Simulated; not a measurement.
# Zn12Nd, PBE: a self-consistent calculation at fixed positions

Program: an electronic-structure code (development build), plane waves with its own PAW datasets. The cell is disordered. It was generated, and needn't be a real material.

## Input

Lengths are in Å, energies in eV and positions fractional. Keys for the starting density, mixing and convergence are left out.

```yaml
crystal:
  lattice:
    - [6.586513, 0.71601, 1.373725]
    - [0.116505, 5.36355, -0.700712]
    - [-1.165036, 1.72572, 5.631048]
  atoms:
    - { symbol: Zn, position: [0.486148, 0.757992, 0.580182] }
    - { symbol: Zn, position: [0.029372, 0.728966, 0.543988] }
    - { symbol: Zn, position: [0.58601, 0.666933, 0.156175] }
    - { symbol: Zn, position: [0.86281, 0.267389, 0.611674] }
    - { symbol: Zn, position: [0.215262, 0.64972, 0.205194] }
    - { symbol: Zn, position: [0.229902, 0.542278, 0.820936] }
    - { symbol: Zn, position: [0.761326, 0.964194, 0.372005] }
    - { symbol: Zn, position: [0.191649, 0.210978, 0.431415] }
    - { symbol: Zn, position: [0.523734, 0.336651, 0.474027] }
    - { symbol: Zn, position: [0.760297, 0.864969, 0.791573] }
    - { symbol: Zn, position: [0.875189, 0.455493, 0.958721] }
    - { symbol: Zn, position: [0.089566, 0.081341, 0.062574] }
    - { symbol: Nd, position: [0.50758, 0.196473, 0.020944] }
kpoints:
  mp_grid: { grid: [3, 4, 3], shift: [0.5, 0.5, 0.5] }
magnetization:
  spin_polarized: false
scf:
  occupations: { method: fermi_dirac }
  lower_state_search: "off"
hamiltonian:
  pseudopotentials: { kind: paw }
  xc: pbe
basis:
  ecutwfc: 420
```

## Result

- Free energy: -47155.0984 eV per cell, -3627.3153 eV per atom (its zero depends on the PAW datasets)
- Energy extrapolated to zero smearing: -47154.7571 eV per cell
- Valence electrons: 158
- k-points at the start of the run: 18
- Spin: not polarised

Electrons near each atom are the smooth valence density's integral over a sphere (radii in Å: Zn 1.40, Nd 1.40). The spheres may overlap, only waves up to 11 Å⁻¹ are summed, and the values aren't ionic charges.

| Atom | Electrons |
|---|---|
| Zn 1 | 11.35 |
| Zn 2 | 11.60 |
| Zn 3 | 11.53 |
| Zn 4 | 11.45 |
| Zn 5 | 11.43 |
| Zn 6 | 11.53 |
| Zn 7 | 11.59 |
| Zn 8 | 11.30 |
| Zn 9 | 11.53 |
| Zn 10 | 11.62 |
| Zn 11 | 11.49 |
| Zn 12 | 11.31 |
| Nd 13 | 11.70 |

Long-wave Fourier components of the smooth valence density, as its integral over the cell times exp(-iG·r), in electrons:

| h k l | d, Å | Re | Im |
|---|---|---|---|
| 1 0 0 | 6.732 | 1.28 | 5.19 |
| 0 0 1 | 5.926 | -8.04 | -0.96 |
| 0 1 0 | 5.317 | -6.73 | 3.78 |
| 1 0 1 | 4.485 | -8.05 | 6.00 |
| 1 0 -1 | 4.412 | 12.1 | -10.7 |
| 1 1 0 | 4.381 | 2.41 | 10.6 |
| 0 1 1 | 4.308 | -9.08 | -7.53 |
| 1 -1 0 | 3.991 | 5.25 | 17.4 |
| 1 1 1 | 3.786 | -9.60 | -15.3 |
| 0 1 -1 | 3.681 | -5.15 | 6.04 |
| 1 -1 -1 | 3.490 | 2.10 | 6.89 |
| 2 0 0 | 3.366 | -1.39 | -12.9 |
| 1 1 -1 | 3.309 | -1.57 | -3.85 |
| 1 -1 1 | 3.156 | -8.76 | -16.6 |

This state isn't known to be the ground state.
